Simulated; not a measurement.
# K2Au2S2, r2SCAN50: a self-consistent calculation at fixed positions

Program: an electronic-structure code (development build), plane waves with its own PAW datasets. The cell is a known structure type with other elements put in, then strained and with its atoms displaced. It was generated, and needn't be a real material.

## Input

Lengths are in Å, energies in eV and positions fractional. Keys for the starting density, mixing and convergence are left out.

```yaml
crystal:
  lattice:
    - [3.476936, 4.173552, 0.004409]
    - [3.471658, -4.169167, -0.003382]
    - [-0.000983, -0.006198, -6.64002]
  atoms:
    - { symbol: K, position: [0.366241, 0.610749, 0.762433] }
    - { symbol: K, position: [0.645321, 0.364435, 0.256043] }
    - { symbol: Au, position: [0.99011, 0.999605, 0.994848] }
    - { symbol: Au, position: [0.002987, 0.982268, 0.50623] }
    - { symbol: S, position: [0.806282, 0.203067, 0.757071] }
    - { symbol: S, position: [0.178436, 0.818146, 0.249773] }
kpoints:
  mp_grid: { grid: [2, 2, 2], shift: [0, 0, 0] }
magnetization:
  spin_polarized: false
scf:
  occupations: { method: gaussian, width: 0.1076 }
hamiltonian:
  pseudopotentials: { kind: paw }
  xc: r2scan50
basis:
  ecutwfc: 500
```

## Result

The hybrid ran on the mesh above. Its free energy and density were then corrected to a 4×4×3 mesh, by adding the change that an r2SCAN run showed between the two meshes.

- Free energy: -31215.7787 eV per cell, -5202.6298 eV per atom (its zero depends on the PAW datasets)
- Valence electrons: 68
- k-points at the start of the run: 8
- Spin: not polarised

Electrons near each atom are the smooth valence density's integral over a sphere (radii in Å: K 1.40, Au 1.40, S 1.32). The spheres may overlap, only waves up to 11 Å⁻¹ are summed, and the values aren't ionic charges.

| Atom | Electrons |
|---|---|
| K 1 | 7.79 |
| K 2 | 7.79 |
| Au 3 | 18.07 |
| Au 4 | 18.02 |
| S 5 | 5.46 |
| S 6 | 5.56 |

Long-wave Fourier components of the smooth valence density, as the integral over the cell of the density times exp(-iG·r), in electrons:

| h k l | d, Å | Re | Im |
|---|---|---|---|
| 0 0 1 | 6.640 | 0.55 | 1.20 |
| 1 0 0 | 5.343 | 27.0 | 1.22 |
| 0 1 0 | 5.336 | 25.5 | 0.81 |
| 1 -1 0 | 4.171 | 22.2 | -1.59 |
| 1 0 -1 | 4.165 | -2.43 | 0.45 |
| 0 1 1 | 4.161 | -1.43 | -1.41 |
| 1 0 1 | 4.160 | 2.15 | 1.13 |
| 0 1 -1 | 4.157 | 1.28 | -1.12 |
| 1 -1 -1 | 3.535 | 15.8 | 1.58 |
| 1 -1 1 | 3.529 | -15.8 | 4.98 |
| 1 1 0 | 3.474 | 43.7 | 2.42 |
| 0 0 2 | 3.320 | 8.22 | 1.37 |
| 1 1 -1 | 3.079 | 1.26 | -1.05 |
| 1 1 1 | 3.078 | -0.55 | 0.51 |

This state isn't known to be the ground state.
